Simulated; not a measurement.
# O4BrGdBi2, BLYP: a self-consistent calculation at fixed positions

Program: an electronic-structure code (development build), plane waves with its own PAW datasets. The cell matches entry 1526516 of the Crystallography Open Database, at 1.039 times its volume per atom.

## Input

Lengths are in Å, energies in eV and positions fractional. Keys for the starting density, mixing and convergence are left out.

```yaml
crystal:
  lattice:
    - [3.945273, 0.0, 0.0]
    - [0.0, 3.945273, 0.0]
    - [0.0, 0.0, 9.288475]
  atoms:
    - { symbol: O, position: [0.5, 0.0, 0.847] }
    - { symbol: O, position: [0.0, 0.5, 0.847] }
    - { symbol: O, position: [0.5, 0.0, 0.153] }
    - { symbol: O, position: [0.0, 0.5, 0.153] }
    - { symbol: Br, position: [0.0, 0.0, 0.5] }
    - { symbol: Gd, position: [0.0, 0.0, 0.0] }
    - { symbol: Bi, position: [0.5, 0.5, 0.7265] }
    - { symbol: Bi, position: [0.5, 0.5, 0.2735] }
kpoints:
  mp_grid: { grid: [5, 5, 2], shift: [0.0, 0.0, 0.5] }
magnetization:
  spin_polarized: false
scf:
  occupations: { method: fermi_dirac, width: 0.0114 }
  lower_state_search: "off"
hamiltonian:
  pseudopotentials: { kind: paw }
  xc: blyp
basis:
  ecutwfc: 420
```

## Result

- Free energy: -39274.6983 eV per cell, -4909.3373 eV per atom (its zero depends on the PAW datasets)
- Energy extrapolated to zero smearing: -39274.6956 eV per cell
- Valence electrons: 79
- k-points at the start of the run: 6
- Spin: not polarised

Electrons near each atom are the smooth valence density's integral over a sphere (radii in Å: O 0.95, Br 1.40, Gd 1.40, Bi 1.40). The spheres may overlap, only waves up to 11 Å⁻¹ are summed, and the values aren't ionic charges.

| Atom | Electrons |
|---|---|
| O 1 | 5.67 |
| O 2 | 5.67 |
| O 3 | 5.67 |
| O 4 | 5.67 |
| Br 5 | 6.09 |
| Gd 6 | 15.80 |
| Bi 7 | 12.68 |
| Bi 8 | 12.68 |

Long-wave Fourier components of the smooth valence density, as its integral over the cell times exp(-iG·r), in electrons:

| h k l | d, Å | Re | Im |
|---|---|---|---|
| 0 0 1 | 9.289 | 19.7 | 0.00 |
| 0 0 2 | 4.644 | -9.66 | 0.00 |
| 0 1 0 | 3.945 | -2.66 | 0.00 |
| 1 0 0 | 3.945 | -2.66 | 0.00 |
| 0 1 1 | 3.631 | 11.1 | 0.00 |
| 0 1 -1 | 3.631 | 11.1 | 0.00 |
| 1 0 1 | 3.631 | 11.1 | 0.00 |
| 1 0 -1 | 3.631 | 11.1 | 0.00 |
| 0 0 3 | 3.096 | -3.19 | 0.00 |
| 0 1 2 | 3.007 | 28.5 | 0.00 |
| 0 1 -2 | 3.007 | 28.5 | 0.00 |
| 1 0 2 | 3.007 | 28.5 | 0.00 |
| 1 0 -2 | 3.007 | 28.5 | 0.00 |
| 1 1 0 | 2.790 | 9.51 | 0.00 |

A later search on this cell and these settings reached a state 5.8 meV per atom lower, so the state above isn't the ground state.
